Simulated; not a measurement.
# K2H2F4, PBE: a self-consistent calculation at fixed positions

Program: an electronic-structure code (development build), plane waves with its own PAW datasets. The cell is strained, with displaced atoms. It was generated, and needn't be a real material.

## Input

Lengths are in Å, energies in eV and positions fractional. Keys for the starting density, mixing and convergence are left out.

```yaml
crystal:
  lattice:
    - [-2.87808, 2.84193, 3.519365]
    - [2.884326, -2.65758, 3.371075]
    - [2.918529, 2.698028, -3.365875]
  atoms:
    - { symbol: K, position: [0.238634, 0.238355, 0.002432] }
    - { symbol: K, position: [0.755073, 0.7462, 0.006853] }
    - { symbol: H, position: [0.497572, 0.992457, 0.502362] }
    - { symbol: H, position: [0.995224, 0.489144, 0.489077] }
    - { symbol: F, position: [0.6342, 0.146575, 0.77617] }
    - { symbol: F, position: [0.140353, 0.368833, 0.501393] }
    - { symbol: F, position: [0.357381, 0.883047, 0.214023] }
    - { symbol: F, position: [0.865424, 0.647352, 0.498336] }
kpoints:
  mp_grid: { grid: [4, 4, 5], shift: [0.5, 0.5, 0.5] }
magnetization:
  spin_polarized: false
scf:
  occupations: { method: fermi_dirac, width: 0.0945 }
  lower_state_search: "off"
hamiltonian:
  pseudopotentials: { kind: paw }
  xc: pbe
basis:
  ecutwfc: 420
```

## Result

- Free energy: -6347.6962 eV per cell, -793.4620 eV per atom (its zero depends on the PAW datasets)
- Energy extrapolated to zero smearing: -6347.6962 eV per cell
- Valence electrons: 48
- k-points at the start of the run: 40
- Spin: not polarised

Electrons near each atom are the smooth valence density's integral over a sphere (radii in Å: K 1.40, H 0.66, F 0.96). The spheres may overlap, only waves up to 11 Å⁻¹ are summed, and the values aren't ionic charges.

| Atom | Electrons |
|---|---|
| K 1 | 7.85 |
| K 2 | 7.84 |
| H 3 | 0.92 |
| H 4 | 1.05 |
| F 5 | 6.78 |
| F 6 | 6.81 |
| F 7 | 6.76 |
| F 8 | 6.78 |

Long-wave Fourier components of the smooth valence density, as its integral over the cell times exp(-iG·r), in electrons:

| h k l | d, Å | Re | Im |
|---|---|---|---|
| 0 1 0 | 4.439 | 0.75 | -0.36 |
| 1 0 -1 | 4.434 | 0.07 | 0.16 |
| 1 0 0 | 4.432 | 0.75 | -0.34 |
| 0 1 -1 | 4.202 | 0.73 | 0.48 |
| 0 0 1 | 4.033 | 1.32 | -0.34 |
| 1 -1 0 | 3.976 | 1.05 | -1.75 |
| 1 1 -1 | 3.441 | 13.3 | -3.02 |
| 1 -1 -1 | 2.901 | 7.34 | -0.23 |
| 1 -1 1 | 2.767 | 5.87 | -0.96 |
| 1 1 0 | 2.672 | -18.8 | -0.05 |
| 2 0 -1 | 2.653 | -18.5 | -0.91 |
| 1 1 -2 | 2.567 | -16.7 | -0.70 |
| 0 2 -1 | 2.554 | -17.1 | 0.81 |
| 0 1 1 | 2.441 | 14.8 | -0.78 |

This state isn't known to be the ground state.
